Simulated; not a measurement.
# Na2Se4Al2Ca, a composed functional: a self-consistent calculation at fixed positions

Program: an electronic-structure code (development build), plane waves with its own PAW datasets. The cell is a stack of two films. It was generated, and needn't be a real material.

## Input

Lengths are in Å, energies in eV and positions fractional. Keys for the starting density, mixing and convergence are left out.

```yaml
crystal:
  lattice:
    - [3.750963, 0.024363, -0.02754]
    - [-1.541687, 3.362337, 0.022865]
    - [-0.119186, 0.054482, 16.442726]
  atoms:
    - { symbol: Na, position: [0.469007, 0.336471, 0.345088] }
    - { symbol: Na, position: [0.181857, 0.690068, 0.738709] }
    - { symbol: Se, position: [0.550721, 0.280289, 0.077267] }
    - { symbol: Se, position: [0.261988, 0.683167, 0.447591] }
    - { symbol: Se, position: [0.969937, 0.111935, 0.224268] }
    - { symbol: Se, position: [0.603753, 0.393971, 0.63414] }
    - { symbol: Al, position: [0.232913, 0.752115, 0.141594] }
    - { symbol: Al, position: [0.812673, 0.87217, 0.523552] }
    - { symbol: Ca, position: [0.387079, 0.807965, 0.900678] }
kpoints:
  mp_grid: { grid: [5, 5, 2], shift: [0.0, 0.5, 0.0] }
magnetization:
  spin_polarized: false
scf:
  occupations: { method: fermi_dirac }
  lower_state_search: "off"
hamiltonian:
  pseudopotentials: { kind: paw }
  xc:
    exchange: { pbe: { weight: 1.0, kappa: 1.189, mu: 0.1627 } }
    correlation: lda
basis:
  ecutwfc: 420
```

## Result

- Free energy: -27817.8364 eV per cell, -3090.8707 eV per atom (its zero depends on the PAW datasets)
- Energy extrapolated to zero smearing: -27817.8127 eV per cell
- Valence electrons: 98
- k-points at the start of the run: 26
- Spin: not polarised

Electrons near each atom are the smooth valence density's integral over a sphere (radii in Å: Na 1.40, Se 1.40, Al 1.40, Ca 1.40). The spheres may overlap, only waves up to 11 Å⁻¹ are summed, and the values aren't ionic charges.

| Atom | Electrons |
|---|---|
| Na 1 | 8.49 |
| Na 2 | 8.37 |
| Se 3 | 15.36 |
| Se 4 | 15.37 |
| Se 5 | 15.29 |
| Se 6 | 15.15 |
| Al 7 | 2.47 |
| Al 8 | 2.15 |
| Ca 9 | 8.37 |

Long-wave Fourier components of the smooth valence density, as its integral over the cell times exp(-iG·r), in electrons:

| h k l | d, Å | Re | Im |
|---|---|---|---|
| 0 0 1 | 16.441 | -7.68 | -10.8 |
| 0 0 2 | 8.221 | -2.55 | -11.0 |
| 0 0 3 | 5.480 | 2.77 | -6.99 |
| 0 0 4 | 4.110 | -7.87 | 12.1 |
| 1 0 0 | 3.420 | -18.1 | -10.5 |
| 0 1 0 | 3.372 | -10.8 | -8.50 |
| 1 0 -1 | 3.355 | -2.69 | 13.9 |
| 1 0 1 | 3.341 | 0.28 | 0.01 |
| 0 1 1 | 3.308 | -4.45 | -20.9 |
| 0 1 -1 | 3.299 | 31.6 | 2.09 |
| 0 0 5 | 3.288 | -4.01 | -23.2 |
| 1 0 -2 | 3.169 | -39.0 | -6.73 |
| 1 0 2 | 3.146 | 2.87 | -0.82 |
| 1 -1 0 | 3.128 | -8.69 | -10.4 |

This state isn't known to be the ground state.
